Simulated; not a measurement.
# EuMo6Se8, PBE: a self-consistent calculation at fixed positions

Program: an electronic-structure code (development build), plane waves with its own PAW datasets. The cell is a known structure type with other elements put in, then strained and with its atoms displaced. It was generated, and needn't be a real material.

## Input

Lengths are in Å, energies in eV and positions fractional. Keys for the starting density, mixing and convergence are left out.

```yaml
crystal:
  lattice:
    - [6.927199, 0.079127, 0.084159]
    - [0.324489, 7.069885, -0.007583]
    - [0.187566, 0.088925, 6.770484]
  atoms:
    - { symbol: Eu, position: [0.961895, 0.999825, 0.971911] }
    - { symbol: Mo, position: [0.253656, 0.559182, 0.431671] }
    - { symbol: Mo, position: [0.82872, 0.42993, 0.616416] }
    - { symbol: Mo, position: [0.459325, 0.179215, 0.54829] }
    - { symbol: Mo, position: [0.593551, 0.766295, 0.423074] }
    - { symbol: Mo, position: [0.545091, 0.414052, 0.275248] }
    - { symbol: Mo, position: [0.445339, 0.567099, 0.768195] }
    - { symbol: Se, position: [0.138812, 0.363221, 0.76786] }
    - { symbol: Se, position: [0.890577, 0.596206, 0.288936] }
    - { symbol: Se, position: [0.224051, 0.261232, 0.244128] }
    - { symbol: Se, position: [0.733142, 0.731581, 0.721437] }
    - { symbol: Se, position: [0.393988, 0.766546, 0.079493] }
    - { symbol: Se, position: [0.628118, 0.2076, 0.87421] }
    - { symbol: Se, position: [0.745696, 0.172021, 0.357672] }
    - { symbol: Se, position: [0.276006, 0.898184, 0.661442] }
kpoints:
  mp_grid: { grid: [3, 3, 3], shift: [0.5, 0.5, 0.5] }
magnetization:
  spin_polarized: false
scf:
  occupations: { method: fermi_dirac }
  lower_state_search: "off"
hamiltonian:
  pseudopotentials: { kind: paw }
  xc: pbe
basis:
  ecutwfc: 420
```

## Result

- Free energy: -82252.7032 eV per cell, -5483.5135 eV per atom (its zero depends on the PAW datasets)
- Energy extrapolated to zero smearing: -82252.1548 eV per cell
- Valence electrons: 229
- k-points at the start of the run: 14
- Spin: not polarised

Electrons near each atom are the smooth valence density's integral over a sphere (radii in Å: Eu 1.40, Mo 1.40, Se 1.40). The spheres may overlap, only waves up to 11 Å⁻¹ are summed, and the values aren't ionic charges.

| Atom | Electrons |
|---|---|
| Eu 1 | 14.71 |
| Mo 2 | 12.74 |
| Mo 3 | 12.83 |
| Mo 4 | 12.84 |
| Mo 5 | 12.81 |
| Mo 6 | 13.08 |
| Mo 7 | 12.77 |
| Se 8 | 15.17 |
| Se 9 | 15.22 |
| Se 10 | 15.14 |
| Se 11 | 15.65 |
| Se 12 | 15.01 |
| Se 13 | 15.11 |
| Se 14 | 15.56 |
| Se 15 | 15.14 |

Long-wave Fourier components of the smooth valence density, as its integral over the cell times exp(-iG·r), in electrons:

| h k l | d, Å | Re | Im |
|---|---|---|---|
| 0 1 0 | 7.065 | -23.6 | -7.53 |
| 1 0 0 | 6.912 | -28.7 | 4.91 |
| 0 0 1 | 6.768 | -26.7 | 8.25 |
| 1 1 0 | 5.087 | 2.31 | -6.35 |
| 1 0 1 | 4.933 | 13.6 | -7.09 |
| 0 1 1 | 4.915 | 13.6 | 8.77 |
| 0 1 -1 | 4.861 | 27.2 | -6.77 |
| 1 -1 0 | 4.806 | 0.52 | 8.58 |
| 1 0 -1 | 4.743 | 9.90 | -4.57 |
| 1 1 1 | 4.140 | 33.1 | 1.22 |
| 1 1 -1 | 3.996 | 13.9 | 2.54 |
| 1 -1 1 | 3.956 | 12.5 | 10.3 |
| 1 -1 -1 | 3.882 | 13.1 | 12.4 |
| 0 2 0 | 3.533 | -27.1 | -5.73 |

This state isn't known to be the ground state.
